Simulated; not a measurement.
# O2Co, a composed functional: a self-consistent calculation at fixed positions

Program: an electronic-structure code (development build), plane waves with its own PAW datasets. The cell matches entry 1522027 of the Crystallography Open Database, at 0.977 times its volume per atom.

## Input

Lengths are in Å, energies in eV and positions fractional. Keys for the starting density, mixing and convergence are left out.

```yaml
crystal:
  lattice:
    - [1.399316, 2.423682, 0.0]
    - [-1.399316, 2.423682, 0.0]
    - [0.0, 0.0, 4.206977]
  atoms:
    - { symbol: O, position: [0.3333, 0.3334, 0.2] }
    - { symbol: O, position: [0.6667, 0.6666, 0.8] }
    - { symbol: Co, position: [0.0, 0.0, 0.0] }
kpoints:
  mp_grid: { grid: [5, 5, 3], shift: [0, 0, 0] }
magnetization:
  spin_polarized: false
scf:
  occupations: { method: fermi_dirac }
hamiltonian:
  pseudopotentials: { kind: paw }
  xc:
    exchange: pbe
    correlation: pbe
    exx: { coeff: 0.173, omega: 0.114 }
basis:
  ecutwfc: 420
```

## Result

The hybrid ran on the mesh above. Its free energy and density were then corrected to a 7×7×4 mesh, by adding the change that a PBE run showed between the two meshes.

- Free energy: -6256.0671 eV per cell, -2085.3557 eV per atom (its zero depends on the PAW datasets)
- Valence electrons: 29
- k-points at the start of the run: 24
- Spin: not polarised

Electrons near each atom are the smooth valence density's integral over a sphere (radii in Å: O 0.95, Co 1.39). The spheres may overlap, only waves up to 11 Å⁻¹ are summed, and the values aren't ionic charges.

| Atom | Electrons |
|---|---|
| O 1 | 5.74 |
| O 2 | 5.74 |
| Co 3 | 18.88 |

Long-wave Fourier components of the smooth valence density, as its integral over the cell times exp(-iG·r), in electrons:

| h k l | d, Å | Re | Im |
|---|---|---|---|
| 0 0 1 | 4.207 | 17.3 | 0.00 |
| 0 1 0 | 2.424 | 7.25 | 0.00 |
| 1 0 0 | 2.424 | 7.26 | 0.00 |
| 1 1 0 | 2.424 | 7.26 | 0.00 |
| 0 0 2 | 2.103 | 4.81 | 0.00 |
| 0 1 1 | 2.100 | 3.67 | 0.00 |
| 0 1 -1 | 2.100 | 14.2 | 0.00 |
| 1 0 1 | 2.100 | 3.67 | 0.00 |
| 1 0 -1 | 2.100 | 14.2 | 0.00 |
| 1 1 1 | 2.100 | 14.2 | 0.00 |
| 1 1 -1 | 2.100 | 3.67 | 0.00 |
| 0 1 2 | 1.589 | 7.11 | 0.00 |
| 0 1 -2 | 1.589 | 11.3 | 0.00 |
| 1 0 2 | 1.589 | 7.11 | 0.00 |

This state isn't known to be the ground state.
